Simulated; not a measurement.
# Ge2Zr2Se2, a composed functional: a self-consistent calculation at fixed positions

Program: an electronic-structure code (development build), plane waves with its own PAW datasets. The cell is strained, with displaced atoms. It was generated, and needn't be a real material.

## Input

Lengths are in Å, energies in eV and positions fractional. Keys for the starting density, mixing and convergence are left out.

```yaml
crystal:
  lattice:
    - [3.879342, 0.009394, -0.011756]
    - [0.009394, 3.781208, -0.038218]
    - [-0.026251, -0.085344, 8.394353]
  atoms:
    - { symbol: Ge, position: [0.020203, 0.06473, 0.974416] }
    - { symbol: Ge, position: [0.571691, 0.516006, 0.00564] }
    - { symbol: Zr, position: [0.012772, 0.537938, 0.270492] }
    - { symbol: Zr, position: [0.514313, 0.968125, 0.719329] }
    - { symbol: Se, position: [0.024778, 0.611071, 0.605432] }
    - { symbol: Se, position: [0.498076, 0.02591, 0.376834] }
kpoints:
  mp_grid: { grid: [3, 3, 1], shift: [0, 0, 0] }
magnetization:
  spin_polarized: false
scf:
  occupations: { method: cold, width: 0.0678 }
hamiltonian:
  pseudopotentials: { kind: paw }
  xc: { exchange: pbesol, correlation: pbesol, exx: { coeff: 0.078 } }
basis:
  ecutwfc: 420
```

## Result

The hybrid ran on the mesh above. Its free energy and density were then corrected to a 5×5×2 mesh, by adding the change that a PBEsol run showed between the two meshes.

- Free energy: -27645.9240 eV per cell, -4607.6540 eV per atom (its zero depends on the PAW datasets)
- Valence electrons: 84
- k-points at the start of the run: 5
- Spin: not polarised

Electrons near each atom are the smooth valence density's integral over a sphere (radii in Å: Ge 1.40, Zr 1.40, Se 1.40). The spheres may overlap, only waves up to 11 Å⁻¹ are summed, and the values aren't ionic charges.

| Atom | Electrons |
|---|---|
| Ge 1 | 12.99 |
| Ge 2 | 13.00 |
| Zr 3 | 9.90 |
| Zr 4 | 10.01 |
| Se 5 | 15.24 |
| Se 6 | 15.14 |

Long-wave Fourier components of the smooth valence density, as its integral over the cell times exp(-iG·r), in electrons:

| h k l | d, Å | Re | Im |
|---|---|---|---|
| 0 0 1 | 8.393 | 0.13 | 0.27 |
| 0 0 2 | 4.197 | 10.3 | 2.18 |
| 1 0 0 | 3.879 | 0.85 | 1.37 |
| 0 1 0 | 3.781 | 1.99 | 6.02 |
| 1 0 -1 | 3.530 | 0.25 | 0.79 |
| 1 0 1 | 3.513 | 0.77 | 8.83 |
| 0 1 -1 | 3.474 | 2.57 | -9.44 |
| 0 1 1 | 3.421 | -7.63 | -6.91 |
| 1 0 -2 | 2.857 | 2.96 | 16.2 |
| 1 0 2 | 2.840 | 2.00 | -11.1 |
| 0 1 -2 | 2.838 | -12.3 | -21.5 |
| 0 0 3 | 2.798 | 33.4 | 5.68 |
| 0 1 2 | 2.781 | 6.83 | 14.7 |
| 1 1 0 | 2.714 | -11.2 | 0.80 |

This state isn't known to be the ground state.
